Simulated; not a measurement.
# PtCdN6C6, a composed functional: a self-consistent calculation at fixed positions

Program: an electronic-structure code (development build), plane waves with its own PAW datasets. The cell is strained, with displaced atoms. It was generated, and needn't be a real material.

## Input

Lengths are in Å, energies in eV and positions fractional. Keys for the starting density, mixing and convergence are left out.

```yaml
crystal:
  lattice:
    - [0.05240021, 5.55431865, 5.71742591]
    - [5.62344959, -0.00755553, 5.77738165]
    - [5.52691406, 5.51773886, 0.08898]
  atoms:
    - { symbol: Pt, position: [0.97036871, 0.0072493, 0.03705814] }
    - { symbol: Cd, position: [0.49524313, 0.48837093, 0.51263115] }
    - { symbol: "N", position: [0.29798709, 0.28427451, 0.69638695] }
    - { symbol: "N", position: [0.72057598, 0.71071727, 0.28527038] }
    - { symbol: "N", position: [0.70497846, 0.27797625, 0.28647448] }
    - { symbol: "N", position: [0.26332197, 0.73193769, 0.70227501] }
    - { symbol: "N", position: [0.29545952, 0.70456506, 0.27228117] }
    - { symbol: "N", position: [0.72580731, 0.28145387, 0.71877724] }
    - { symbol: C, position: [0.20020613, 0.1653955, 0.81232519] }
    - { symbol: C, position: [0.81650742, 0.82874753, 0.16415144] }
    - { symbol: C, position: [0.83009718, 0.17071825, 0.19528208] }
    - { symbol: C, position: [0.1876151, 0.83277586, 0.80520522] }
    - { symbol: C, position: [0.18168375, 0.82460285, 0.19229991] }
    - { symbol: C, position: [0.80778544, 0.18674144, 0.80994318] }
kpoints:
  mp_grid: { grid: [3, 3, 3], shift: [0.0, 0.0, 0.0] }
magnetization:
  spin_polarized: false
scf:
  occupations: { method: cold, width: 0.0663 }
  lower_state_search: "off"
hamiltonian:
  pseudopotentials: { kind: paw }
  xc: { exchange: r2scan, correlation: pbe }
basis:
  ecutwfc: 500
```

## Result

- Free energy: -24610.9648 eV per cell, -1757.9261 eV per atom (its zero depends on the PAW datasets)
- Energy extrapolated to zero smearing: -24610.9648 eV per cell
- Valence electrons: 92
- k-points at the start of the run: 14
- Spin: not polarised

Electrons near each atom are the smooth valence density's integral over a sphere (radii in Å: Pt 1.40, Cd 1.40, N 1.02, C 1.06). The spheres may overlap, only waves up to 11 Å⁻¹ are summed, and the values aren't ionic charges.

| Atom | Electrons |
|---|---|
| Pt 1 | 17.69 |
| Cd 2 | 18.43 |
| N 3 | 5.13 |
| N 4 | 5.13 |
| N 5 | 5.43 |
| N 6 | 5.33 |
| N 7 | 5.48 |
| N 8 | 5.88 |
| C 9 | 4.23 |
| C 10 | 4.49 |
| C 11 | 5.12 |
| C 12 | 4.58 |
| C 13 | 4.90 |
| C 14 | 5.46 |

Long-wave Fourier components of the smooth valence density, as its integral over the cell times exp(-iG·r), in electrons:

| h k l | d, Å | Re | Im |
|---|---|---|---|
| 0 1 0 | 6.524 | 1.90 | -2.19 |
| 1 1 1 | 6.511 | 0.41 | -2.21 |
| 1 0 0 | 6.433 | -0.20 | 2.32 |
| 0 0 1 | 6.376 | -1.12 | -2.32 |
| 1 1 0 | 5.701 | 51.6 | 4.37 |
| 0 1 1 | 5.547 | 50.3 | -2.58 |
| 1 0 1 | 5.540 | 50.3 | -0.35 |
| 1 2 1 | 4.030 | 20.7 | -0.86 |
| 2 1 1 | 3.984 | 19.1 | 3.78 |
| 0 1 -1 | 3.962 | 20.3 | 4.68 |
| 1 -1 0 | 3.936 | 19.8 | 1.04 |
| 1 0 -1 | 3.924 | 19.2 | 7.46 |
| 1 1 2 | 3.904 | 18.1 | -4.71 |
| 2 2 1 | 3.448 | -1.14 | -1.87 |

This state isn't known to be the ground state.
